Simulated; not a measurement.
# O7Be4TeRb2H2, a composed functional: a self-consistent calculation at fixed positions

Program: an electronic-structure code (development build), plane waves with its own PAW datasets. The cell is a stack of two films. It was generated, and needn't be a real material.

## Input

Lengths are in Å, energies in eV and positions fractional. Keys for the starting density, mixing and convergence are left out.

```yaml
crystal:
  lattice:
    - [4.853756, -0.027764, 0.011266]
    - [2.450922, -4.216699, 0.007901]
    - [0.026665, -0.006199, 11.451402]
  atoms:
    - { symbol: O, position: [0.003724, 0.768179, 0.26867] }
    - { symbol: O, position: [0.844563, 0.101122, 0.029736] }
    - { symbol: O, position: [0.840964, 0.598012, 0.033207] }
    - { symbol: O, position: [0.508581, 0.769592, 0.26747] }
    - { symbol: O, position: [0.507388, 0.270587, 0.265665] }
    - { symbol: O, position: [0.002257, 0.270554, 0.266173] }
    - { symbol: O, position: [0.355457, 0.600748, 0.032859] }
    - { symbol: Be, position: [0.838031, 0.599636, 0.208991] }
    - { symbol: Be, position: [0.333914, 0.598728, 0.211231] }
    - { symbol: Be, position: [0.842794, 0.093329, 0.211335] }
    - { symbol: Be, position: [0.010465, 0.765118, 0.445024] }
    - { symbol: Te, position: [0.335101, 0.101263, 0.386156] }
    - { symbol: Rb, position: [0.942915, 0.77741, 0.662877] }
    - { symbol: Rb, position: [0.260089, 0.120736, 0.903404] }
    - { symbol: H, position: [0.266485, 0.113459, 0.542841] }
    - { symbol: H, position: [0.59119, 0.454433, 0.78227] }
kpoints:
  mp_grid: { grid: [4, 4, 2], shift: [0.5, 0.5, 0.5] }
magnetization:
  spin_polarized: false
scf:
  occupations: { method: fermi_dirac, width: 0.0745 }
  lower_state_search: "off"
hamiltonian:
  pseudopotentials: { kind: paw }
  xc: { exchange: rpbe, correlation: lyp }
basis:
  ecutwfc: 420
```

## Result

- Free energy: -17917.1351 eV per cell, -1119.8209 eV per atom (its zero depends on the PAW datasets)
- Energy extrapolated to zero smearing: -17917.0516 eV per cell
- Valence electrons: 86
- k-points at the start of the run: 16
- Spin: not polarised

Electrons near each atom are the smooth valence density's integral over a sphere (radii in Å: O 0.95, Be 1.31, Te 1.40, Rb 1.40, H 0.66). The spheres may overlap, only waves up to 11 Å⁻¹ are summed, and the values aren't ionic charges.

| Atom | Electrons |
|---|---|
| O 1 | 6.01 |
| O 2 | 5.27 |
| O 3 | 5.28 |
| O 4 | 5.95 |
| O 5 | 5.98 |
| O 6 | 5.94 |
| O 7 | 5.26 |
| Be 8 | 4.91 |
| Be 9 | 4.91 |
| Be 10 | 4.99 |
| Be 11 | 1.49 |
| Te 12 | 14.50 |
| Rb 13 | 7.48 |
| Rb 14 | 7.51 |
| H 15 | 0.66 |
| H 16 | 0.57 |

Long-wave Fourier components of the smooth valence density, as its integral over the cell times exp(-iG·r), in electrons:

| h k l | d, Å | Re | Im |
|---|---|---|---|
| 0 0 1 | 11.451 | 4.91 | -29.7 |
| 0 0 2 | 5.726 | -8.02 | 10.8 |
| 1 1 0 | 4.224 | -9.78 | -1.07 |
| 0 1 0 | 4.203 | 9.26 | -1.56 |
| 1 0 0 | 4.182 | 2.09 | -8.48 |
| 1 1 1 | 3.969 | 6.71 | 0.86 |
| 1 1 -1 | 3.957 | 14.5 | -4.38 |
| 0 1 1 | 3.947 | -13.9 | -0.30 |
| 0 1 -1 | 3.944 | -4.14 | 3.39 |
| 1 0 1 | 3.933 | -0.28 | 13.1 |
| 1 0 -1 | 3.924 | 6.12 | 1.26 |
| 0 0 3 | 3.817 | 25.5 | 8.58 |
| 1 1 2 | 3.407 | 11.3 | -15.9 |
| 1 1 -2 | 3.392 | -10.7 | 10.1 |

This state isn't known to be the ground state.
